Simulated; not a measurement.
# Ga4Cl6, PBE: a self-consistent calculation at fixed positions

Program: an electronic-structure code (development build), plane waves with its own PAW datasets. The cell is a known structure type with other elements put in, then strained and with its atoms displaced. It was generated, and needn't be a real material.

## Input

Lengths are in Å, energies in eV and positions fractional. Keys for the starting density, mixing and convergence are left out.

```yaml
crystal:
  lattice:
    - [-0.091479, 6.78626, 0.04069]
    - [6.002406, -3.472571, -0.026367]
    - [3.904245, -0.090206, -6.383586]
  atoms:
    - { symbol: Ga, position: [0.43146, 0.069323, 0.869913] }
    - { symbol: Ga, position: [0.645141, 0.099866, 0.360101] }
    - { symbol: Ga, position: [0.145743, 0.413905, 0.865319] }
    - { symbol: Ga, position: [0.265958, 0.407629, 0.387866] }
    - { symbol: Cl, position: [0.075197, 0.006959, 0.004239] }
    - { symbol: Cl, position: [0.9362, 0.022817, 0.49625] }
    - { symbol: Cl, position: [0.219654, 0.671232, 0.524884] }
    - { symbol: Cl, position: [0.417662, 0.671926, 0.010059] }
    - { symbol: Cl, position: [0.760776, 0.337922, 0.002398] }
    - { symbol: Cl, position: [0.596742, 0.353249, 0.494444] }
kpoints:
  mp_grid: { grid: [3, 4, 3], shift: [0.0, 0.0, 0.0] }
magnetization:
  spin_polarized: false
scf:
  occupations: { method: fermi_dirac }
  lower_state_search: "off"
hamiltonian:
  pseudopotentials: { kind: paw }
  xc: pbe
basis:
  ecutwfc: 420
```

## Result

- Free energy: -21612.3260 eV per cell, -2161.2326 eV per atom (its zero depends on the PAW datasets)
- Energy extrapolated to zero smearing: -21612.2289 eV per cell
- Valence electrons: 94
- k-points at the start of the run: 19
- Spin: not polarised

Electrons near each atom are the smooth valence density's integral over a sphere (radii in Å: Ga 1.40, Cl 1.28). The spheres may overlap, only waves up to 11 Å⁻¹ are summed, and the values aren't ionic charges.

| Atom | Electrons |
|---|---|
| Ga 1 | 11.95 |
| Ga 2 | 11.96 |
| Ga 3 | 12.06 |
| Ga 4 | 12.05 |
| Cl 5 | 6.25 |
| Cl 6 | 6.30 |
| Cl 7 | 6.28 |
| Cl 8 | 6.28 |
| Cl 9 | 6.27 |
| Cl 10 | 6.26 |

Long-wave Fourier components of the smooth valence density, as its integral over the cell times exp(-iG·r), in electrons:

| h k l | d, Å | Re | Im |
|---|---|---|---|
| 0 0 1 | 6.379 | -0.62 | 0.63 |
| 1 -1 0 | 5.685 | -12.7 | 14.2 |
| 0 1 1 | 5.670 | 0.49 | 1.11 |
| 1 0 0 | 5.598 | -9.34 | -15.8 |
| 0 1 0 | 5.078 | -0.13 | -23.3 |
| 1 -1 -1 | 5.074 | -9.81 | -1.88 |
| 1 0 1 | 4.944 | 12.0 | -1.80 |
| 1 0 -1 | 3.725 | -7.64 | -8.94 |
| 1 -1 1 | 3.722 | 1.62 | -8.15 |
| 0 1 2 | 3.712 | 19.6 | 1.56 |
| 1 -2 -1 | 3.467 | 1.81 | -29.7 |
| 2 -1 0 | 3.392 | 31.3 | 0.61 |
| 1 1 1 | 3.387 | 0.08 | -32.4 |
| 0 1 -1 | 3.234 | 3.57 | 2.52 |

This state isn't known to be the ground state.
